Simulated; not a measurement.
# PrSi2Au2, PBE: a self-consistent calculation at fixed positions

Program: an electronic-structure code (development build), plane waves with its own PAW datasets. The cell is disordered. It was generated, and needn't be a real material.

## Input

Lengths are in Å, energies in eV and positions fractional. Keys for the starting density, mixing and convergence are left out.

```yaml
crystal:
  lattice:
    - [5.263497, -1.084661, 0.699737]
    - [0.885476, 3.83303, -0.245152]
    - [-1.648545, 0.584006, 4.808137]
  atoms:
    - { symbol: Pr, position: [0.56287, 0.231084, 0.537549] }
    - { symbol: Si, position: [0.126288, 0.336217, 0.134178] }
    - { symbol: Si, position: [0.861011, 0.730951, 0.289927] }
    - { symbol: Au, position: [0.454926, 0.737946, 0.967207] }
    - { symbol: Au, position: [0.970329, 0.747325, 0.787036] }
kpoints:
  mp_grid: { grid: [4, 5, 4], shift: [0.0, 0.5, 0.0] }
magnetization:
  spin_polarized: false
scf:
  occupations: { method: methfessel_paxton, width: 0.0125 }
  lower_state_search: "off"
hamiltonian:
  pseudopotentials: { kind: paw }
  xc: pbe
basis:
  ecutwfc: 420
```

## Result

- Free energy: -34504.6683 eV per cell, -6900.9337 eV per atom (its zero depends on the PAW datasets)
- Energy extrapolated to zero smearing: -34504.6684 eV per cell
- Valence electrons: 59
- k-points at the start of the run: 42
- Spin: not polarised

Electrons near each atom are the smooth valence density's integral over a sphere (radii in Å: Pr 1.40, Si 1.40, Au 1.40). The spheres may overlap, only waves up to 11 Å⁻¹ are summed, and the values aren't ionic charges.

| Atom | Electrons |
|---|---|
| Pr 1 | 10.46 |
| Si 2 | 3.40 |
| Si 3 | 3.50 |
| Au 4 | 17.99 |
| Au 5 | 18.07 |

Long-wave Fourier components of the smooth valence density, as its integral over the cell times exp(-iG·r), in electrons:

| h k l | d, Å | Re | Im |
|---|---|---|---|
| 1 0 0 | 5.293 | -4.86 | 2.32 |
| 0 0 1 | 4.997 | 11.1 | 16.3 |
| 1 0 -1 | 4.098 | -0.55 | -14.6 |
| 0 1 0 | 3.941 | -1.65 | 21.0 |
| 1 0 1 | 3.298 | -4.93 | 0.52 |
| 1 1 0 | 3.178 | 1.14 | 6.70 |
| 1 -1 0 | 3.143 | -2.19 | -4.90 |
| 0 1 -1 | 3.120 | 10.6 | 18.9 |
| 0 1 1 | 3.069 | -14.4 | 19.4 |
| 1 1 -1 | 2.873 | 10.9 | -13.3 |
| 1 -1 -1 | 2.809 | -8.76 | 13.0 |
| 2 0 0 | 2.647 | 21.3 | 6.00 |
| 2 0 -1 | 2.578 | 11.3 | -3.06 |
| 1 -1 1 | 2.534 | 8.64 | 11.4 |

This state isn't known to be the ground state.
